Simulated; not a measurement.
# Ga2O6La2, PBE: a self-consistent calculation at fixed positions

Program: an electronic-structure code (development build), plane waves with its own PAW datasets. The cell is strained, with displaced atoms. It was generated, and needn't be a real material.

## Input

Lengths are in Å, energies in eV and positions fractional. Keys for the starting density, mixing and convergence are left out.

```yaml
crystal:
  lattice:
    - [2.845386, 1.800831, 4.523802]
    - [-2.841746, 1.659697, 4.571984]
    - [-0.120405, -3.167079, 4.443031]
  atoms:
    - { symbol: Ga, position: [0.999287, 0.022786, 0.920476] }
    - { symbol: Ga, position: [0.456158, 0.546678, 0.409783] }
    - { symbol: O, position: [0.820796, 0.68293, 0.258938] }
    - { symbol: O, position: [0.304109, 0.859219, 0.626915] }
    - { symbol: O, position: [0.719898, 0.250619, 0.817562] }
    - { symbol: O, position: [0.181258, 0.317461, 0.737029] }
    - { symbol: O, position: [0.757805, 0.181809, 0.300818] }
    - { symbol: O, position: [0.262567, 0.772102, 0.188851] }
    - { symbol: La, position: [0.249277, 0.259875, 0.240407] }
    - { symbol: La, position: [0.749204, 0.777131, 0.725494] }
kpoints:
  mp_grid: { grid: [4, 4, 4], shift: [0.0, 0.5, 0.0] }
magnetization:
  spin_polarized: false
scf:
  occupations: { method: fermi_dirac }
  lower_state_search: "off"
hamiltonian:
  pseudopotentials: { kind: paw }
  xc: pbe
basis:
  ecutwfc: 420
```

## Result

- Free energy: -23478.2412 eV per cell, -2347.8241 eV per atom (its zero depends on the PAW datasets)
- Energy extrapolated to zero smearing: -23478.2412 eV per cell
- Valence electrons: 84
- k-points at the start of the run: 32
- Spin: not polarised

Electrons near each atom are the smooth valence density's integral over a sphere (radii in Å: Ga 1.40, O 0.95, La 1.40). The spheres may overlap, only waves up to 11 Å⁻¹ are summed, and the values aren't ionic charges.

| Atom | Electrons |
|---|---|
| Ga 1 | 13.71 |
| Ga 2 | 13.23 |
| O 3 | 5.64 |
| O 4 | 5.74 |
| O 5 | 5.85 |
| O 6 | 5.69 |
| O 7 | 5.66 |
| O 8 | 5.89 |
| La 9 | 8.28 |
| La 10 | 8.19 |

Long-wave Fourier components of the smooth valence density, as the integral over the cell of the density times exp(-iG·r), in electrons:

| h k l | d, Å | Re | Im |
|---|---|---|---|
| 1 0 0 | 4.718 | 2.03 | -2.57 |
| 0 1 0 | 4.585 | 3.03 | 0.56 |
| 0 0 1 | 4.535 | -2.24 | -2.07 |
| 1 1 1 | 4.509 | 5.57 | -1.95 |
| 1 1 0 | 4.047 | 15.8 | -2.86 |
| 0 1 1 | 4.021 | 16.7 | 4.64 |
| 1 0 1 | 3.852 | 12.7 | 11.1 |
| 1 0 -1 | 2.891 | 16.8 | -3.96 |
| 1 -1 0 | 2.841 | 12.2 | 6.28 |
| 1 2 1 | 2.816 | 18.1 | 3.77 |
| 2 1 1 | 2.813 | 12.9 | 6.98 |
| 0 1 -1 | 2.768 | 7.59 | -14.1 |
| 1 1 2 | 2.726 | 9.63 | 14.4 |
| 1 -1 -1 | 2.467 | 2.61 | -3.69 |

This state isn't known to be the ground state.
